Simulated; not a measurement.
# Ba2Fe2S4, PBE: a self-consistent calculation at fixed positions

Program: an electronic-structure code (development build), plane waves with its own PAW datasets. The cell is a known structure type with other elements put in, at an estimated volume. It was generated, and needn't be a real material.

## Input

Lengths are in Å, energies in eV and positions fractional. Keys for the starting density, mixing and convergence are left out.

```yaml
crystal:
  lattice:
    - [4.22287501, 0.0, 0.0]
    - [0.0, 4.75194882, 0.0]
    - [0.0, 0.0, 9.3592888]
  atoms:
    - { symbol: Ba, position: [0.25, 0.75, 0.32245] }
    - { symbol: Ba, position: [0.75, 0.25, 0.67755] }
    - { symbol: Fe, position: [0.75, 0.25, 0.0906], spin: 4, spin_axis: [0.44721, 0.0, 0.89443] }
    - { symbol: Fe, position: [0.25, 0.75, 0.9094], spin: 4, spin_axis: [0.44721, 0.0, -0.89443] }
    - { symbol: S, position: [0.75, 0.75, 0.0557] }
    - { symbol: S, position: [0.25, 0.25, 0.9443] }
    - { symbol: S, position: [0.75, 0.25, 0.3473] }
    - { symbol: S, position: [0.25, 0.75, 0.6527] }
kpoints:
  mp_grid: { grid: [4, 4, 2], shift: [0.0, 0.0, 0.5] }
magnetization:
  noncollinear: true
  spin_orbit: false
scf:
  occupations: { method: fermi_dirac }
hamiltonian:
  pseudopotentials: { kind: paw }
  xc: pbe
basis:
  ecutwfc: 420
```

## Result

- Free energy: -24477.3831 eV per cell, -3059.6729 eV per atom (its zero depends on the PAW datasets)
- Energy extrapolated to zero smearing: -24477.2467 eV per cell
- Valence electrons: 76
- k-points at the start of the run: 9
- Spin: spinor wavefunctions
- Total spin moment of the cell: about (0.1, 0.0, 0.0) μB

Electrons near each atom are the smooth valence density's integral over a sphere (radii in Å: Ba 1.40, Fe 1.40, S 1.32). The spheres may overlap, only waves up to 11 Å⁻¹ are summed, and the values aren't ionic charges. The spin moments are the program's own, under a smooth weight round each atom that overlaps its neighbours', so an atom can show some of a neighbour's spin and they needn't add up to the total.

| Atom | Electrons | Spin moment (x, y, z), μB |
|---|---|---|
| Ba 1 | 7.38 | 0.00, 0.00, -0.01 |
| Ba 2 | 7.38 | 0.00, 0.00, 0.01 |
| Fe 3 | 15.37 | 0.03, 0.00, 2.91 |
| Fe 4 | 15.37 | 0.03, 0.00, -2.91 |
| S 5 | 5.43 | 0.00, 0.00, 0.03 |
| S 6 | 5.43 | 0.00, 0.00, -0.03 |
| S 7 | 5.37 | 0.00, 0.00, 0.07 |
| S 8 | 5.37 | 0.00, 0.00, -0.07 |

Long-wave Fourier components of the smooth valence density, as its integral over the cell times exp(-iG·r), in electrons:

| h k l | d, Å | Re | Im |
|---|---|---|---|
| 0 0 1 | 9.359 | 22.1 | 0.00 |
| 0 0 2 | 4.680 | 7.53 | 0.00 |
| 0 1 1 | 4.237 | -8.30 | 0.00 |
| 0 1 -1 | 4.237 | 8.30 | 0.00 |
| 1 0 1 | 3.849 | 13.6 | 0.00 |
| 1 0 -1 | 3.849 | -13.6 | 0.00 |
| 0 1 2 | 3.334 | -18.2 | 0.00 |
| 0 1 -2 | 3.334 | 18.2 | 0.00 |
| 1 1 0 | 3.157 | 30.9 | 0.00 |
| 1 -1 0 | 3.157 | -30.9 | 0.00 |
| 1 0 2 | 3.135 | 25.3 | 0.00 |
| 1 0 -2 | 3.135 | -25.3 | 0.00 |
| 0 0 3 | 3.120 | 12.4 | 0.00 |
| 1 1 1 | 2.991 | 8.06 | 0.00 |

This state isn't known to be the ground state.
